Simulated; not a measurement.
# S4P2Tm2, r2SCAN +U: a self-consistent calculation at fixed positions

Program: an electronic-structure code (development build), plane waves with its own PAW datasets. The cell is a known structure type with other elements put in, at an estimated volume. It was generated, and needn't be a real material.

## Input

Lengths are in Å, energies in eV and positions fractional. Keys for the starting density, mixing and convergence are left out.

```yaml
crystal:
  lattice:
    - [0.0, 5.611186, 0.0]
    - [5.611186, 0.0, 0.0]
    - [2.805593, 2.805593, -4.365074]
  symmetry: { detect: false, time_reversal: true }
  atoms:
    - { symbol: S, position: [0.375, 0.2949, 0.75] }
    - { symbol: S, position: [0.7051, 0.125, 0.25] }
    - { symbol: S, position: [0.875, 0.9551, 0.75] }
    - { symbol: S, position: [0.0449, 0.625, 0.25] }
    - { symbol: P, position: [0.0, 0.0, 0.0] }
    - { symbol: P, position: [0.75, 0.25, 0.5] }
    - { symbol: Tm, position: [0.5, 0.5, 0.0] }
    - { symbol: Tm, position: [0.25, 0.75, 0.5] }
kpoints:
  mp_grid: { grid: [4, 4, 4], shift: [0.0, 0.0, 0.0] }
magnetization:
  spin_polarized: false
scf:
  occupations: { method: methfessel_paxton, width: 0.2098 }
hamiltonian:
  pseudopotentials: { kind: paw }
  xc: r2scan
  hubbard:
    projectors: all-electron-ortho-atomic
    sites: [{ species: P, l: p, u_eff: 3.02 }]
basis:
  ecutwfc: 500
```

## Result

- Free energy: -30979.2753 eV per cell, -3872.4094 eV per atom (its zero depends on the PAW datasets)
- Energy extrapolated to zero smearing: -30979.2948 eV per cell
- Valence electrons: 80
- k-points at the start of the run: 36
- Spin: not polarised

Electrons near each atom are the smooth valence density's integral over a sphere (radii in Å: S 1.32, P 1.39, Tm 1.40). The spheres may overlap, only waves up to 11 Å⁻¹ are summed, and the values aren't ionic charges.

| Atom | Electrons |
|---|---|
| S 1 | 6.03 |
| S 2 | 6.03 |
| S 3 | 6.03 |
| S 4 | 6.03 |
| P 5 | 5.92 |
| P 6 | 5.92 |
| Tm 7 | 21.17 |
| Tm 8 | 21.17 |

Eigenvalues of the Hubbard occupation matrices (for one spin):

- P 5 3p: 0.49 0.51 0.51
- P 6 3p: 0.49 0.51 0.51

Long-wave Fourier components of the smooth valence density, as its integral over the cell times exp(-iG·r), in electrons:

| h k l | d, Å | Re | Im |
|---|---|---|---|
| 0 1 0 | 4.720 | -13.1 | 13.1 |
| 0 1 1 | 4.720 | -13.1 | -13.1 |
| 1 0 0 | 4.720 | -13.1 | -13.1 |
| 1 0 1 | 4.720 | -13.1 | 13.1 |
| 1 1 0 | 2.936 | 34.6 | 8.94 |
| 1 1 2 | 2.936 | 34.6 | -8.94 |
| 1 -1 1 | 2.936 | 34.6 | 8.94 |
| 1 -1 -1 | 2.936 | 34.6 | -8.94 |
| 0 2 1 | 2.806 | 26.1 | 0.00 |
| 2 0 1 | 2.806 | 26.1 | 0.00 |
| 0 1 2 | 2.583 | -14.7 | 14.7 |
| 0 1 -1 | 2.583 | -14.7 | -14.7 |
| 1 0 2 | 2.583 | -14.7 | -14.7 |
| 1 0 -1 | 2.583 | -14.7 | 14.7 |

This state isn't known to be the ground state.
